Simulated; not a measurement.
# Mg2Te2Dy, r2SCAN: a self-consistent calculation at fixed positions

Program: an electronic-structure code (development build), plane waves with its own PAW datasets. The cell is a known structure type with other elements put in, at an estimated volume. It was generated, and needn't be a real material.

## Input

Lengths are in Å, energies in eV and positions fractional. Keys for the starting density, mixing and convergence are left out.

```yaml
crystal:
  lattice:
    - [0.0, 4.48170178, 0.0]
    - [4.48170178, 0.0, 0.0]
    - [2.24085089, 2.24085089, -5.91727384]
  atoms:
    - { symbol: Mg, position: [0.38, 0.38, 0.24] }
    - { symbol: Mg, position: [0.62, 0.62, 0.76] }
    - { symbol: Te, position: [0.75, 0.25, 0.5] }
    - { symbol: Te, position: [0.25, 0.75, 0.5] }
    - { symbol: Dy, position: [0.0, 0.0, 0.0] }
kpoints:
  mp_grid: { grid: [4, 4, 3], shift: [0.0, 0.0, 0.5] }
magnetization:
  spin_polarized: false
scf:
  occupations: { method: fermi_dirac, width: 0.0402 }
  lower_state_search: standard
hamiltonian:
  pseudopotentials: { kind: paw }
  xc: r2scan
basis:
  ecutwfc: 500
```

## Result

- Free energy: -28455.7119 eV per cell, -5691.1424 eV per atom (its zero depends on the PAW datasets)
- Energy extrapolated to zero smearing: -28455.6515 eV per cell
- Valence electrons: 72
- k-points at the start of the run: 17
- Spin: not polarised

Electrons near each atom are the smooth valence density's integral over a sphere (radii in Å: Mg 1.40, Te 1.40, Dy 1.40). The spheres may overlap, only waves up to 11 Å⁻¹ are summed, and the values aren't ionic charges.

| Atom | Electrons |
|---|---|
| Mg 1 | 9.19 |
| Mg 2 | 9.19 |
| Te 3 | 14.38 |
| Te 4 | 14.38 |
| Dy 5 | 17.76 |

Long-wave Fourier components of the smooth valence density, as its integral over the cell times exp(-iG·r), in electrons:

| h k l | d, Å | Re | Im |
|---|---|---|---|
| 0 0 1 | 5.917 | -8.96 | 0.00 |
| 0 1 0 | 4.191 | 3.37 | 0.00 |
| 0 1 1 | 4.191 | 3.38 | 0.00 |
| 1 0 0 | 4.191 | 3.37 | 0.00 |
| 1 0 1 | 4.191 | 3.38 | 0.00 |
| 1 1 1 | 3.169 | 7.80 | 0.00 |
| 1 -1 0 | 3.169 | 7.81 | 0.00 |
| 0 1 2 | 2.961 | 21.5 | 0.00 |
| 0 1 -1 | 2.961 | 21.5 | 0.00 |
| 1 0 2 | 2.961 | 21.5 | 0.00 |
| 1 0 -1 | 2.961 | 21.5 | 0.00 |
| 0 0 2 | 2.959 | 17.5 | 0.00 |
| 1 1 0 | 2.794 | 30.5 | 0.00 |
| 1 1 2 | 2.794 | 30.5 | 0.00 |

This state isn't known to be the ground state.
